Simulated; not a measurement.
# SrN2C, r2SCAN: a self-consistent calculation at fixed positions

Program: an electronic-structure code (development build), plane waves with its own PAW datasets. The cell matches entry 2204347 of the Crystallography Open Database, at 0.998 times its volume per atom.

## Input

Lengths are in Å, energies in eV and positions fractional. Keys for the starting density, mixing and convergence are left out.

```yaml
crystal:
  lattice:
    - [1.985441, 3.438883, 0.0]
    - [-1.985441, 3.438883, 0.0]
    - [-1.985441, 1.146291, 5.006408]
  atoms:
    - { symbol: Sr, position: [0.5, 0.0, 0.5001] }
    - { symbol: "N", position: [0.082, 0.836, 0.246] }
    - { symbol: "N", position: [0.918, 0.164, 0.754] }
    - { symbol: C, position: [0.0, 0.0, 0.0] }
kpoints:
  mp_grid: { grid: [5, 6, 4], shift: [0.0, 0.0, 0.5] }
magnetization:
  spin_polarized: false
scf:
  occupations: { method: gaussian, width: 0.0104 }
  lower_state_search: "off"
hamiltonian:
  pseudopotentials: { kind: paw }
  xc: r2scan
basis:
  ecutwfc: 500
```

## Result

- Free energy: -4580.3391 eV per cell, -1145.0848 eV per atom (its zero depends on the PAW datasets)
- Energy extrapolated to zero smearing: -4580.3391 eV per cell
- Valence electrons: 24
- k-points at the start of the run: 60
- Spin: not polarised

Electrons near each atom are the smooth valence density's integral over a sphere (radii in Å: Sr 1.40, N 1.02, C 1.06). The spheres may overlap, only waves up to 11 Å⁻¹ are summed, and the values aren't ionic charges.

| Atom | Electrons |
|---|---|
| Sr 1 | 8.05 |
| N 2 | 5.36 |
| N 3 | 5.36 |
| C 4 | 5.22 |

Long-wave Fourier components of the smooth valence density, as the integral over the cell of the density times exp(-iG·r), in electrons:

| h k l | d, Å | Re | Im |
|---|---|---|---|
| 0 0 1 | 5.006 | -3.90 | 0.00 |
| 0 1 1 | 3.352 | 3.78 | 0.00 |
| 1 1 0 | 3.352 | 3.78 | 0.00 |
| 1 0 0 | 3.352 | 3.78 | 0.00 |
| 0 1 0 | 3.127 | 10.8 | 0.00 |
| 1 1 1 | 3.127 | 10.8 | 0.00 |
| 1 0 -1 | 3.127 | 10.8 | 0.00 |
| 1 1 -1 | 2.536 | 2.61 | 0.00 |
| 1 0 1 | 2.536 | 2.61 | 0.00 |
| 0 1 2 | 2.536 | 2.61 | 0.00 |
| 0 0 2 | 2.503 | -0.60 | 0.00 |
| 0 1 -1 | 2.262 | -6.05 | 0.00 |
| 1 1 2 | 2.262 | -6.05 | 0.00 |
| 1 0 -2 | 2.262 | -6.05 | 0.00 |

This state isn't known to be the ground state.
